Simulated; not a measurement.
# Al2Ag2, PBE: a self-consistent calculation at fixed positions

Program: an electronic-structure code (development build), plane waves with its own PAW datasets. The cell matches entry 1546733 of the Crystallography Open Database, at 0.977 times its volume per atom.

## Input

Lengths are in Å, energies in eV and positions fractional. Keys for the starting density, mixing and convergence are left out.

```yaml
crystal:
  lattice:
    - [2.952201, 0.0, 0.0]
    - [-1.4761, 2.556694, 0.0]
    - [-1.4761, 0.852231, 8.891319]
  atoms:
    - { symbol: Al, position: [0.37457, 0.62543, 0.12371] }
    - { symbol: Al, position: [0.62543, 0.37457, 0.87629] }
    - { symbol: Ag, position: [0.8782, 0.1218, 0.6346] }
    - { symbol: Ag, position: [0.1218, 0.8782, 0.3654] }
kpoints:
  mp_grid: { grid: [7, 7, 2], shift: [0.0, 0.0, 0.5] }
magnetization:
  spin_polarized: false
scf:
  occupations: { method: cold, width: 0.1238 }
  lower_state_search: "off"
hamiltonian:
  pseudopotentials: { kind: paw }
  xc: pbe
basis:
  ecutwfc: 420
```

## Result

- Free energy: -16256.3820 eV per cell, -4064.0955 eV per atom (its zero depends on the PAW datasets)
- Energy extrapolated to zero smearing: -16256.3826 eV per cell
- Valence electrons: 44
- k-points at the start of the run: 28
- Spin: not polarised

Electrons near each atom are the smooth valence density's integral over a sphere (radii in Å: Al 1.40, Ag 1.40). The spheres may overlap, only waves up to 11 Å⁻¹ are summed, and the values aren't ionic charges.

| Atom | Electrons |
|---|---|
| Al 1 | 2.13 |
| Al 2 | 2.13 |
| Ag 3 | 18.14 |
| Ag 4 | 18.14 |

Long-wave Fourier components of the smooth valence density, as its integral over the cell times exp(-iG·r), in electrons:

| h k l | d, Å | Re | Im |
|---|---|---|---|
| 0 0 1 | 8.891 | -20.3 | 0.00 |
| 0 0 2 | 4.446 | -3.68 | 0.00 |
| 0 0 3 | 2.964 | 20.0 | 0.00 |
| 1 0 0 | 2.545 | 15.6 | 0.00 |
| 1 -1 -1 | 2.545 | 15.6 | 0.00 |
| 0 1 0 | 2.545 | 15.6 | 0.00 |
| 1 -1 0 | 2.511 | 0.89 | 0.00 |
| 0 1 1 | 2.511 | 0.89 | 0.00 |
| 1 0 -1 | 2.511 | 0.89 | 0.00 |
| 1 0 1 | 2.387 | -20.6 | 0.00 |
| 1 -1 -2 | 2.387 | -20.6 | 0.00 |
| 0 1 -1 | 2.387 | -20.6 | 0.00 |
| 1 -1 1 | 2.306 | -15.4 | 0.00 |
| 1 0 -2 | 2.306 | -15.4 | 0.00 |

This state isn't known to be the ground state.
